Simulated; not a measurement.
# Co2N4C2, BLYP with spin-orbit coupling: a self-consistent calculation at fixed positions

Program: an electronic-structure code (development build), plane waves with its own PAW datasets. The cell is a known structure type with other elements put in, at an estimated volume. It was generated, and needn't be a real material.

## Input

Lengths are in Å, energies in eV and positions fractional. Keys for the starting density, mixing and convergence are left out.

```yaml
crystal:
  lattice:
    - [3.141319, 0.0, 0.0]
    - [-1.570659, 2.720464, 0.0]
    - [0.0, 0.0, 9.23677]
  atoms:
    - { symbol: Co, position: [0.0, 0.0, 0.5], spin: 3, spin_axis: [0.0, 0.0, 1.0] }
    - { symbol: Co, position: [0.0, 0.0, 0.0], spin: -3, spin_axis: [0.0, 0.0, 1.0] }
    - { symbol: "N", position: [0.6667, 0.3333, 0.383] }
    - { symbol: "N", position: [0.3334, 0.6667, 0.883] }
    - { symbol: "N", position: [0.6667, 0.3333, 0.117] }
    - { symbol: "N", position: [0.3333, 0.6666, 0.617] }
    - { symbol: C, position: [0.6667, 0.3333, 0.25] }
    - { symbol: C, position: [0.3334, 0.6667, 0.75] }
kpoints:
  mp_grid: { grid: [7, 7, 2], shift: [0.0, 0.0, 0.0] }
magnetization:
  noncollinear: true
  spin_orbit: true
scf:
  occupations: { method: fermi_dirac }
hamiltonian:
  pseudopotentials: { kind: paw_fr }
  xc: blyp
basis:
  ecutwfc: 420
```

## Result

- Free energy: -12312.1869 eV per cell, -1539.0234 eV per atom (its zero depends on the PAW datasets)
- Energy extrapolated to zero smearing: -12312.0614 eV per cell
- Valence electrons: 62
- k-points at the start of the run: 98
- Spin: spinor wavefunctions
- Total spin moment of the cell: about (0.0, 0.0, 0.0) μB

Electrons near each atom are the smooth valence density's integral over a sphere (radii in Å: Co 1.39, N 1.02, C 1.06). The spheres may overlap, only waves up to 11 Å⁻¹ are summed, and the values aren't ionic charges. The spin moments are the program's own, under a smooth weight round each atom that overlaps its neighbours', so an atom can show some of a neighbour's spin and they needn't add up to the total.

| Atom | Electrons | Spin moment (x, y, z), μB |
|---|---|---|
| Co 1 | 16.74 | 0.01, 0.01, 1.95 |
| Co 2 | 16.74 | -0.01, -0.01, -1.95 |
| N 3 | 5.39 | 0.00, 0.00, 0.16 |
| N 4 | 5.39 | 0.00, 0.00, -0.16 |
| N 5 | 5.39 | 0.00, 0.00, -0.16 |
| N 6 | 5.39 | 0.00, 0.00, 0.16 |
| C 7 | 5.23 | 0.00, 0.00, 0.00 |
| C 8 | 5.23 | 0.00, 0.00, 0.00 |

Long-wave Fourier components of the smooth valence density, as the integral over the cell of the density times exp(-iG·r), in electrons:

| h k l | d, Å | Re | Im |
|---|---|---|---|
| 0 0 2 | 4.618 | 25.1 | 0.00 |
| 0 1 0 | 2.720 | 15.6 | 0.00 |
| 1 0 0 | 2.720 | 15.6 | 0.00 |
| 1 -1 0 | 2.720 | 15.6 | 0.00 |
| 0 1 1 | 2.610 | -10.2 | 0.00 |
| 0 1 -1 | 2.610 | 10.2 | 0.00 |
| 1 0 1 | 2.610 | 10.2 | 0.00 |
| 1 0 -1 | 2.610 | -10.2 | 0.00 |
| 1 -1 1 | 2.610 | -10.2 | 0.00 |
| 1 -1 -1 | 2.610 | 10.2 | 0.00 |
| 0 1 2 | 2.344 | 22.7 | 0.00 |
| 0 1 -2 | 2.344 | 22.7 | 0.00 |
| 1 0 2 | 2.344 | 22.7 | 0.00 |
| 1 0 -2 | 2.344 | 22.7 | 0.00 |

This state isn't known to be the ground state.
